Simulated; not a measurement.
# AuLu, PBE: a self-consistent calculation at fixed positions

Program: an electronic-structure code (development build), plane waves with its own PAW datasets. The cell is disordered. It was generated, and needn't be a real material.

## Input

Lengths are in Å, energies in eV and positions fractional. Keys for the starting density, mixing and convergence are left out.

```yaml
crystal:
  lattice:
    - [3.304259, -0.666608, 0.467602]
    - [0.245805, 3.501004, -0.06385]
    - [-0.220638, 0.274902, 3.607194]
  atoms:
    - { symbol: Au, position: [0.619002, 0.659889, 0.158094] }
    - { symbol: Lu, position: [0.070468, 0.252931, 0.689057] }
kpoints:
  mp_grid: { grid: [5, 5, 5], shift: [0.0, 0.0, 0.5] }
magnetization:
  spin_polarized: false
scf:
  occupations: { method: fermi_dirac }
  lower_state_search: "off"
hamiltonian:
  pseudopotentials: { kind: paw }
  xc: pbe
basis:
  ecutwfc: 420
```

## Result

- Free energy: -27883.1703 eV per cell, -13941.5852 eV per atom (its zero depends on the PAW datasets)
- Energy extrapolated to zero smearing: -27883.1556 eV per cell
- Valence electrons: 44
- k-points at the start of the run: 63
- Spin: not polarised

Electrons near each atom are the smooth valence density's integral over a sphere (radii in Å: Au 1.40, Lu 1.40). The spheres may overlap, only waves up to 11 Å⁻¹ are summed, and the values aren't ionic charges.

| Atom | Electrons |
|---|---|
| Au 1 | 17.99 |
| Lu 2 | 22.94 |

Long-wave Fourier components of the smooth valence density, as its integral over the cell times exp(-iG·r), in electrons:

| h k l | d, Å | Re | Im |
|---|---|---|---|
| 0 0 1 | 3.610 | 0.34 | 6.21 |
| 0 1 0 | 3.474 | -7.45 | -7.45 |
| 1 0 0 | 3.366 | 7.06 | 0.95 |
| 1 -1 0 | 2.597 | 16.2 | 16.8 |
| 0 1 1 | 2.585 | 18.7 | 14.7 |
| 1 0 1 | 2.553 | 2.60 | 25.2 |
| 0 1 -1 | 2.429 | -23.0 | 5.92 |
| 1 0 -1 | 2.380 | -19.6 | -12.1 |
| 1 1 0 | 2.270 | -7.81 | -21.0 |
| 1 -1 1 | 2.116 | -7.68 | -4.56 |
| 1 -1 -1 | 2.100 | 11.5 | -2.44 |
| 1 1 1 | 2.003 | 6.17 | -3.67 |
| 1 1 -1 | 1.850 | -3.31 | 4.50 |
| 0 0 2 | 1.805 | -10.4 | -13.0 |

This state isn't known to be the ground state.
